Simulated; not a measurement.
# Au8Ta2B2, a composed functional: a self-consistent calculation at fixed positions

Program: an electronic-structure code (development build), plane waves with its own PAW datasets. The cell is a slab in vacuum. It was generated, and needn't be a real material.

## Input

Lengths are in Å, energies in eV and positions fractional. Keys for the starting density, mixing and convergence are left out.

```yaml
crystal:
  lattice:
    - [6.410723, 0.0, 0.0]
    - [-1.55474, -6.133442, 0.0]
    - [0.0, 0.0, 13.613937]
  atoms:
    - { symbol: Au, position: [0.046025, 0.953742, 0.106448] }
    - { symbol: Au, position: [0.933338, 0.732404, 0.312457] }
    - { symbol: Au, position: [0.397711, 0.591922, 0.347256] }
    - { symbol: Au, position: [0.292169, 0.062561, 0.32693] }
    - { symbol: Au, position: [0.289856, 0.716195, 0.025557] }
    - { symbol: Au, position: [0.580787, 0.010511, 0.180833] }
    - { symbol: Au, position: [0.495774, 0.504384, 0.133819] }
    - { symbol: Au, position: [0.962141, 0.391165, 0.176223] }
    - { symbol: Ta, position: [0.634989, 0.330731, 0.282828] }
    - { symbol: Ta, position: [0.262245, 0.732338, 0.193875] }
    - { symbol: B, position: [0.854009, 0.13791, 0.112279] }
    - { symbol: B, position: [0.498302, 0.535845, 0.01099] }
kpoints:
  mp_grid: { grid: [3, 3, 1], shift: [0.0, 0.0, 0.0] }
magnetization:
  spin_polarized: false
scf:
  occupations: { method: methfessel_paxton, width: 0.0195 }
  lower_state_search: "off"
hamiltonian:
  pseudopotentials: { kind: paw }
  xc: { exchange: r2scan, correlation: pbe }
basis:
  ecutwfc: 500
```

## Result

- Free energy: -125470.7637 eV per cell, -10455.8970 eV per atom (its zero depends on the PAW datasets)
- Energy extrapolated to zero smearing: -125470.7632 eV per cell
- Valence electrons: 184
- k-points at the start of the run: 5
- Spin: not polarised

Electrons near each atom are the smooth valence density's integral over a sphere (radii in Å: Au 1.40, Ta 1.40, B 1.15). The spheres may overlap, only waves up to 11 Å⁻¹ are summed, and the values aren't ionic charges.

| Atom | Electrons |
|---|---|
| Au 1 | 18.19 |
| Au 2 | 17.88 |
| Au 3 | 17.91 |
| Au 4 | 17.97 |
| Au 5 | 18.30 |
| Au 6 | 18.43 |
| Au 7 | 18.56 |
| Au 8 | 18.39 |
| Ta 9 | 11.40 |
| Ta 10 | 12.06 |
| B 11 | 3.78 |
| B 12 | 3.66 |

Long-wave Fourier components of the smooth valence density, as its integral over the cell times exp(-iG·r), in electrons:

| h k l | d, Å | Re | Im |
|---|---|---|---|
| 0 0 1 | 13.614 | 41.8 | -136 |
| 0 0 2 | 6.807 | -46.5 | -29.2 |
| 1 0 0 | 6.214 | -14.5 | -29.6 |
| 0 1 0 | 6.133 | -7.98 | 29.3 |
| 1 0 1 | 5.653 | -9.84 | 1.52 |
| 1 0 -1 | 5.653 | 14.2 | -16.9 |
| 0 1 1 | 5.592 | 12.4 | 14.8 |
| 0 1 -1 | 5.592 | -11.9 | 6.46 |
| 1 -1 0 | 5.026 | -12.5 | -7.89 |
| 1 -1 1 | 4.715 | -24.4 | 24.8 |
| 1 -1 -1 | 4.715 | 0.69 | 5.88 |
| 1 0 2 | 4.589 | 10.6 | -21.3 |
| 1 0 -2 | 4.589 | -6.14 | -6.27 |
| 0 1 2 | 4.557 | -4.99 | 7.65 |

This state isn't known to be the ground state.
